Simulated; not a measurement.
# Tl3C3AsRbCdN3O6, PBE: a self-consistent calculation at fixed positions

Program: an electronic-structure code (development build), plane waves with its own PAW datasets. The cell is a stack of two films. It was generated, and needn't be a real material.

## Input

Lengths are in Å, energies in eV and positions fractional. Keys for the starting density, mixing and convergence are left out.

```yaml
crystal:
  lattice:
    - [5.508834, 0.011539, 0.024871]
    - [-0.766692, 5.241261, 0.054268]
    - [0.04954, 0.117457, 11.043678]
  atoms:
    - { symbol: Tl, position: [0.069671, 0.893286, 0.358913] }
    - { symbol: Tl, position: [0.287576, 0.759667, 0.088447] }
    - { symbol: Tl, position: [0.445132, 0.508312, 0.359045] }
    - { symbol: C, position: [0.7434, 0.57176, 0.121063] }
    - { symbol: C, position: [0.565171, 0.008898, 0.286155] }
    - { symbol: C, position: [0.098163, 0.165434, 0.112097] }
    - { symbol: As, position: [0.769581, 0.229721, 0.148678] }
    - { symbol: Rb, position: [0.30909, 0.990576, 0.688517] }
    - { symbol: Cd, position: [0.820682, 0.488942, 0.929519] }
    - { symbol: "N", position: [0.328774, 0.497529, 0.933071] }
    - { symbol: "N", position: [0.815361, 0.966336, 0.926879] }
    - { symbol: "N", position: [0.80415, 0.509336, 0.685008] }
    - { symbol: O, position: [0.301727, 0.234359, 0.933552] }
    - { symbol: O, position: [0.317221, 0.764909, 0.932345] }
    - { symbol: O, position: [0.81602, 0.97437, 0.79841] }
    - { symbol: O, position: [0.824863, 0.980116, 0.561279] }
    - { symbol: O, position: [0.534663, 0.471782, 0.693365] }
    - { symbol: O, position: [0.089324, 0.51382, 0.689362] }
kpoints:
  mp_grid: { grid: [4, 4, 2], shift: [0.5, 0.5, 0.0] }
magnetization:
  spin_polarized: false
scf:
  occupations: { method: fermi_dirac }
  lower_state_search: "off"
hamiltonian:
  pseudopotentials: { kind: paw }
  xc: pbe
basis:
  ecutwfc: 420
```

## Result

- Free energy: -55978.6838 eV per cell, -3109.9269 eV per atom (its zero depends on the PAW datasets)
- Energy extrapolated to zero smearing: -55978.4012 eV per cell
- Valence electrons: 146
- k-points at the start of the run: 16
- Spin: not polarised

Electrons near each atom are the smooth valence density's integral over a sphere (radii in Å: Tl 1.40, C 1.06, As 1.40, Rb 1.40, Cd 1.40, N 1.02, O 0.95). The spheres may overlap, only waves up to 11 Å⁻¹ are summed, and the values aren't ionic charges.

| Atom | Electrons |
|---|---|
| Tl 1 | 11.14 |
| Tl 2 | 11.93 |
| Tl 3 | 11.15 |
| C 4 | 3.53 |
| C 5 | 3.22 |
| C 6 | 3.35 |
| As 7 | 14.59 |
| Rb 8 | 7.49 |
| Cd 9 | 18.62 |
| N 10 | 5.24 |
| N 11 | 4.68 |
| N 12 | 4.63 |
| O 13 | 5.58 |
| O 14 | 5.90 |
| O 15 | 5.55 |
| O 16 | 5.27 |
| O 17 | 5.47 |
| O 18 | 5.39 |

Long-wave Fourier components of the smooth valence density, as its integral over the cell times exp(-iG·r), in electrons:

| h k l | d, Å | Re | Im |
|---|---|---|---|
| 0 0 1 | 11.041 | 32.1 | 2.17 |
| 0 0 2 | 5.521 | 1.63 | 5.36 |
| 1 0 0 | 5.452 | 4.43 | 9.33 |
| 0 1 0 | 5.242 | -11.3 | 4.25 |
| 1 0 1 | 4.912 | -0.98 | 12.2 |
| 1 0 -1 | 4.865 | 7.44 | 3.34 |
| 0 1 1 | 4.776 | -15.2 | -14.4 |
| 0 1 -1 | 4.696 | -11.7 | 4.28 |
| 1 -1 0 | 4.081 | -7.79 | -8.04 |
| 1 0 2 | 3.903 | 9.13 | -2.72 |
| 1 0 -2 | 3.856 | -0.55 | -1.21 |
| 0 1 2 | 3.843 | -15.8 | -2.24 |
| 1 -1 -1 | 3.838 | -26.0 | -5.35 |
| 1 -1 1 | 3.818 | -16.4 | 1.51 |

This state isn't known to be the ground state.
